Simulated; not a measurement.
# Ni2S2Bi, r2SCAN: a self-consistent calculation at fixed positions

Program: an electronic-structure code (development build), plane waves with its own PAW datasets. The cell is a known structure type with other elements put in, at an estimated volume. It was generated, and needn't be a real material.

## Input

Lengths are in Å, energies in eV and positions fractional. Keys for the starting density, mixing and convergence are left out.

```yaml
crystal:
  lattice:
    - [0.0, 3.871112, 0.0]
    - [3.871112, 0.0, 0.0]
    - [1.935556, 1.935556, -6.518209]
  atoms:
    - { symbol: Ni, position: [0.75, 0.25, 0.5] }
    - { symbol: Ni, position: [0.25, 0.75, 0.5] }
    - { symbol: S, position: [0.36, 0.36, 0.28] }
    - { symbol: S, position: [0.64, 0.64, 0.72] }
    - { symbol: Bi, position: [0.0, 0.0, 0.0] }
kpoints:
  mp_grid: { grid: [5, 5, 3], shift: [0.5, 0.5, 0.5] }
magnetization:
  spin_polarized: false
scf:
  occupations: { method: fermi_dirac }
  lower_state_search: "off"
hamiltonian:
  pseudopotentials: { kind: paw }
  xc: r2scan
basis:
  ecutwfc: 500
```

## Result

- Free energy: -25913.0606 eV per cell, -5182.6121 eV per atom (its zero depends on the PAW datasets)
- Energy extrapolated to zero smearing: -25912.9696 eV per cell
- Valence electrons: 63
- k-points at the start of the run: 24
- Spin: not polarised

Electrons near each atom are the smooth valence density's integral over a sphere (radii in Å: Ni 1.38, S 1.32, Bi 1.40). The spheres may overlap, only waves up to 11 Å⁻¹ are summed, and the values aren't ionic charges.

| Atom | Electrons |
|---|---|
| Ni 1 | 17.56 |
| Ni 2 | 17.56 |
| S 3 | 5.31 |
| S 4 | 5.31 |
| Bi 5 | 12.58 |

Long-wave Fourier components of the smooth valence density, as its integral over the cell times exp(-iG·r), in electrons:

| h k l | d, Å | Re | Im |
|---|---|---|---|
| 0 0 1 | 6.518 | -22.8 | 0.00 |
| 0 1 0 | 3.711 | 5.00 | 0.00 |
| 0 1 1 | 3.711 | 5.00 | 0.00 |
| 1 0 0 | 3.711 | 5.00 | 0.00 |
| 1 0 1 | 3.711 | 5.00 | 0.00 |
| 0 0 2 | 3.259 | 31.3 | 0.00 |
| 0 1 2 | 2.890 | 11.7 | 0.00 |
| 0 1 -1 | 2.890 | 11.7 | 0.00 |
| 1 0 2 | 2.890 | 11.7 | 0.00 |
| 1 0 -1 | 2.890 | 11.7 | 0.00 |
| 1 1 1 | 2.737 | -14.6 | 0.00 |
| 1 -1 0 | 2.737 | -14.6 | 0.00 |
| 1 1 0 | 2.524 | 30.5 | 0.00 |
| 1 1 2 | 2.524 | 30.5 | 0.00 |

This state isn't known to be the ground state.
